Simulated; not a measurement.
# Lu2O6B2, a composed functional: a self-consistent calculation at fixed positions

Program: an electronic-structure code (development build), plane waves with its own PAW datasets. The cell is a slab in vacuum. It was generated, and needn't be a real material.

## Input

Lengths are in Å, energies in eV and positions fractional. Keys for the starting density, mixing and convergence are left out.

```yaml
crystal:
  lattice:
    - [5.080268, 0.0, 0.0]
    - [2.629453, 4.360377, 0.0]
    - [0.0, 0.0, 21.18535678]
  atoms:
    - { symbol: Lu, position: [0.973269, 0.954087, 0.40122053] }
    - { symbol: Lu, position: [0.309187, 0.290216, 0.51865147] }
    - { symbol: O, position: [0.684952, 0.213936, 0.59172999] }
    - { symbol: O, position: [0.956286, 0.638248, 0.59600936] }
    - { symbol: O, position: [0.240318, 0.93134, 0.59256638] }
    - { symbol: O, position: [0.902283, 0.328975, 0.4651384] }
    - { symbol: O, position: [0.646591, 0.900703, 0.45715371] }
    - { symbol: O, position: [0.345905, 0.624749, 0.46104481] }
    - { symbol: B, position: [0.963183, 0.949946, 0.59877947] }
    - { symbol: B, position: [0.638954, 0.594387, 0.46504794] }
kpoints:
  mp_grid: { grid: [4, 4, 1], shift: [0.0, 0.5, 0.0] }
magnetization:
  spin_polarized: false
scf:
  occupations: { method: fermi_dirac }
  lower_state_search: "off"
hamiltonian:
  pseudopotentials: { kind: paw }
  xc: { exchange: { b88: 0.63, rpw86: 0.37 }, correlation: vwn5 }
efield:
  axis: 3
  dipole_correction: true
basis:
  ecutwfc: 420
```

## Result

- Free energy: -33528.0970 eV per cell, -3352.8097 eV per atom (its zero depends on the PAW datasets)
- Energy extrapolated to zero smearing: -33528.0007 eV per cell
- Valence electrons: 92
- k-points at the start of the run: 8
- Spin: not polarised

Electrons near each atom are the smooth valence density's integral over a sphere (radii in Å: Lu 1.40, O 0.95, B 1.15). The spheres may overlap, only waves up to 11 Å⁻¹ are summed, and the values aren't ionic charges.

| Atom | Electrons |
|---|---|
| Lu 1 | 22.82 |
| Lu 2 | 22.82 |
| O 3 | 5.77 |
| O 4 | 5.53 |
| O 5 | 5.72 |
| O 6 | 5.98 |
| O 7 | 5.79 |
| O 8 | 5.92 |
| B 9 | 4.66 |
| B 10 | 4.68 |

Long-wave Fourier components of the smooth valence density, as its integral over the cell times exp(-iG·r), in electrons:

| h k l | d, Å | Re | Im |
|---|---|---|---|
| 0 0 1 | 21.185 | -82.1 | -4.66 |
| 0 0 2 | 10.593 | 56.6 | 7.36 |
| 0 0 3 | 7.062 | -25.5 | -7.45 |
| 0 0 4 | 5.296 | -0.55 | 5.59 |
| 1 1 0 | 4.429 | 6.57 | 18.6 |
| 0 1 0 | 4.360 | 15.1 | -9.03 |
| 1 0 0 | 4.351 | 14.5 | -9.73 |
| 1 1 1 | 4.335 | -1.09 | -26.9 |
| 1 1 -1 | 4.335 | -4.29 | -6.00 |
| 0 1 1 | 4.271 | -5.32 | 1.51 |
| 0 1 -1 | 4.271 | -16.4 | 19.2 |
| 1 0 1 | 4.261 | -5.64 | 1.92 |
| 1 0 -1 | 4.261 | -14.4 | 19.1 |
| 0 0 5 | 4.237 | 14.3 | -2.83 |

This state isn't known to be the ground state.
